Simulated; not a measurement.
# BeSb, a composed functional: a self-consistent calculation at fixed positions

Program: an electronic-structure code (development build), plane waves with its own PAW datasets. The cell is a known structure type with other elements put in, then strained and with its atoms displaced. It was generated, and needn't be a real material.

## Input

Lengths are in Å, energies in eV and positions fractional. Keys for the starting density, mixing and convergence are left out.

```yaml
crystal:
  lattice:
    - [-0.036937, 2.838136, 2.706043]
    - [2.701676, 0.034313, 2.634794]
    - [2.64996, 2.715171, 0.086029]
  atoms:
    - { symbol: Be, position: [0.984536, 0.029582, 0.001134] }
    - { symbol: Sb, position: [0.498002, 0.478955, 0.474262] }
kpoints:
  mp_grid: { grid: [6, 6, 6], shift: [0.5, 0.5, 0.5] }
magnetization:
  spin_polarized: false
scf:
  occupations: { method: fermi_dirac }
  lower_state_search: "off"
hamiltonian:
  pseudopotentials: { kind: paw }
  xc: { exchange: pbe, correlation: lyp }
basis:
  ecutwfc: 420
```

## Result

- Free energy: -6572.0594 eV per cell, -3286.0297 eV per atom (its zero depends on the PAW datasets)
- Energy extrapolated to zero smearing: -6572.0439 eV per cell
- Valence electrons: 17
- k-points at the start of the run: 108
- Spin: not polarised

Electrons near each atom are the smooth valence density's integral over a sphere (radii in Å: Be 1.31, Sb 1.40). The spheres may overlap, only waves up to 11 Å⁻¹ are summed, and the values aren't ionic charges.

| Atom | Electrons |
|---|---|
| Be 1 | 1.69 |
| Sb 2 | 13.15 |

Long-wave Fourier components of the smooth valence density, as its integral over the cell times exp(-iG·r), in electrons:

| h k l | d, Å | Re | Im |
|---|---|---|---|
| 1 0 0 | 3.195 | -8.71 | -0.05 |
| 1 1 1 | 3.141 | -8.20 | -2.89 |
| 0 1 0 | 3.085 | -8.45 | -1.34 |
| 0 0 1 | 3.009 | -8.25 | -1.46 |
| 1 0 1 | 2.755 | 8.52 | 1.46 |
| 0 1 1 | 2.693 | 8.05 | 2.21 |
| 1 1 0 | 2.624 | 8.08 | 1.08 |
| 1 -1 0 | 1.958 | 5.63 | -0.65 |
| 2 1 1 | 1.958 | 5.38 | 1.76 |
| 1 1 2 | 1.895 | 4.88 | 2.44 |
| 1 2 1 | 1.886 | 4.86 | 2.27 |
| 1 0 -1 | 1.873 | 5.25 | -0.79 |
| 0 1 -1 | 1.847 | 5.27 | -0.16 |
| 2 0 1 | 1.693 | -4.66 | -0.86 |

This state isn't known to be the ground state.
